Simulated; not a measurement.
# CdTe, PBE: a self-consistent calculation at fixed positions

Program: an electronic-structure code (development build), plane waves with its own PAW datasets. The cell matches entry 1010539 of the Crystallography Open Database, at 1.009 times its volume per atom.

## Input

Lengths are in Å, energies in eV and positions fractional. Keys for the starting density, mixing and convergence are left out.

```yaml
crystal:
  lattice:
    - [0.0, 3.214147, 3.214147]
    - [3.214147, 0.0, 3.214147]
    - [3.214147, 3.214147, 0.0]
  atoms:
    - { symbol: Cd, position: [0.0, 0.0, 0.0] }
    - { symbol: Te, position: [0.25, 0.25, 0.25] }
kpoints:
  mp_grid: { grid: [5, 5, 5], shift: [0.0, 0.0, 0.0] }
magnetization:
  spin_polarized: false
scf:
  occupations: { method: cold, width: 0.1322 }
  lower_state_search: "off"
hamiltonian:
  pseudopotentials: { kind: paw }
  xc: pbe
basis:
  ecutwfc: 420
```

## Result

- Free energy: -15235.2545 eV per cell, -7617.6272 eV per atom (its zero depends on the PAW datasets)
- Energy extrapolated to zero smearing: -15235.2545 eV per cell
- Valence electrons: 36
- k-points at the start of the run: 10
- Spin: not polarised

Electrons near each atom are the smooth valence density's integral over a sphere (radii in Å: Cd 1.40, Te 1.40). The spheres may overlap, only waves up to 11 Å⁻¹ are summed, and the values aren't ionic charges.

| Atom | Electrons |
|---|---|
| Cd 1 | 18.77 |
| Te 2 | 14.21 |

Long-wave Fourier components of the smooth valence density, as its integral over the cell times exp(-iG·r), in electrons:

| h k l | d, Å | Re | Im |
|---|---|---|---|
| 0 0 1 | 3.711 | 15.2 | -11.1 |
| 0 1 0 | 3.711 | 15.2 | -11.1 |
| 1 0 0 | 3.711 | 15.2 | -11.1 |
| 1 1 1 | 3.711 | 15.2 | 11.1 |
| 0 1 1 | 3.214 | 4.08 | 0.00 |
| 1 0 1 | 3.214 | 4.08 | 0.00 |
| 1 1 0 | 3.214 | 4.08 | 0.00 |
| 0 1 -1 | 2.273 | 17.7 | 0.00 |
| 1 0 -1 | 2.273 | 17.7 | 0.00 |
| 1 1 2 | 2.273 | 17.7 | 0.00 |
| 1 -1 0 | 2.273 | 17.7 | 0.00 |
| 1 2 1 | 2.273 | 17.7 | 0.00 |
| 2 1 1 | 2.273 | 17.7 | 0.00 |
| 0 1 2 | 1.938 | 8.86 | 5.69 |

This state isn't known to be the ground state.
